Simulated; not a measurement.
# CaTiO3, PBE: a self-consistent calculation at fixed positions

Program: an electronic-structure code (development build), plane waves with its own PAW datasets. The cell is strained, with displaced atoms. It was generated, and needn't be a real material.

## Input

Lengths are in Å, energies in eV and positions fractional. Keys for the starting density, mixing and convergence are left out.

```yaml
crystal:
  lattice:
    - [2.676061, 2.722927, -0.019285]
    - [2.659218, -2.706284, -0.007187]
    - [0.018858, 0.008515, -3.841304]
  atoms:
    - { symbol: Ca, position: [0.504947, 0.503389, 0.995579] }
    - { symbol: Ti, position: [0.99382, 0.006183, 0.493336] }
    - { symbol: O, position: [0.004941, 0.999707, 0.006539] }
    - { symbol: O, position: [0.496517, 0.999497, 0.508689] }
    - { symbol: O, position: [0.015159, 0.502026, 0.506018] }
kpoints:
  mp_grid: { grid: [5, 5, 5], shift: [0.0, 0.0, 0.5] }
magnetization:
  spin_polarized: false
scf:
  occupations: { method: fermi_dirac }
  lower_state_search: "off"
hamiltonian:
  pseudopotentials: { kind: paw }
  xc: pbe
basis:
  ecutwfc: 420
```

## Result

- Free energy: -6026.7127 eV per cell, -1205.3425 eV per atom (its zero depends on the PAW datasets)
- Energy extrapolated to zero smearing: -6026.7127 eV per cell
- Valence electrons: 40
- k-points at the start of the run: 63
- Spin: not polarised

Electrons near each atom are the smooth valence density's integral over a sphere (radii in Å: Ca 1.40, Ti 1.40, O 0.95). The spheres may overlap, only waves up to 11 Å⁻¹ are summed, and the values aren't ionic charges.

| Atom | Electrons |
|---|---|
| Ca 1 | 8.38 |
| Ti 2 | 12.52 |
| O 3 | 5.77 |
| O 4 | 5.77 |
| O 5 | 5.78 |

Long-wave Fourier components of the smooth valence density, as the integral over the cell of the density times exp(-iG·r), in electrons:

| h k l | d, Å | Re | Im |
|---|---|---|---|
| 0 0 1 | 3.841 | -6.89 | 0.09 |
| 1 0 0 | 3.817 | 6.85 | -0.22 |
| 0 1 0 | 3.793 | 6.86 | -0.10 |
| 1 0 1 | 2.721 | -7.48 | -0.42 |
| 1 -1 0 | 2.715 | 7.50 | 0.61 |
| 0 1 1 | 2.704 | -7.48 | -0.22 |
| 1 0 -1 | 2.694 | -7.45 | 0.93 |
| 0 1 -1 | 2.694 | -7.43 | 0.84 |
| 1 1 0 | 2.667 | 7.40 | -0.04 |
| 1 -1 1 | 2.221 | 9.18 | -1.39 |
| 1 -1 -1 | 2.212 | 9.12 | -0.22 |
| 1 1 1 | 2.201 | 9.02 | -1.18 |
| 1 1 -1 | 2.181 | 8.93 | -0.02 |
| 0 0 2 | 1.921 | 16.5 | -0.22 |

This state isn't known to be the ground state.
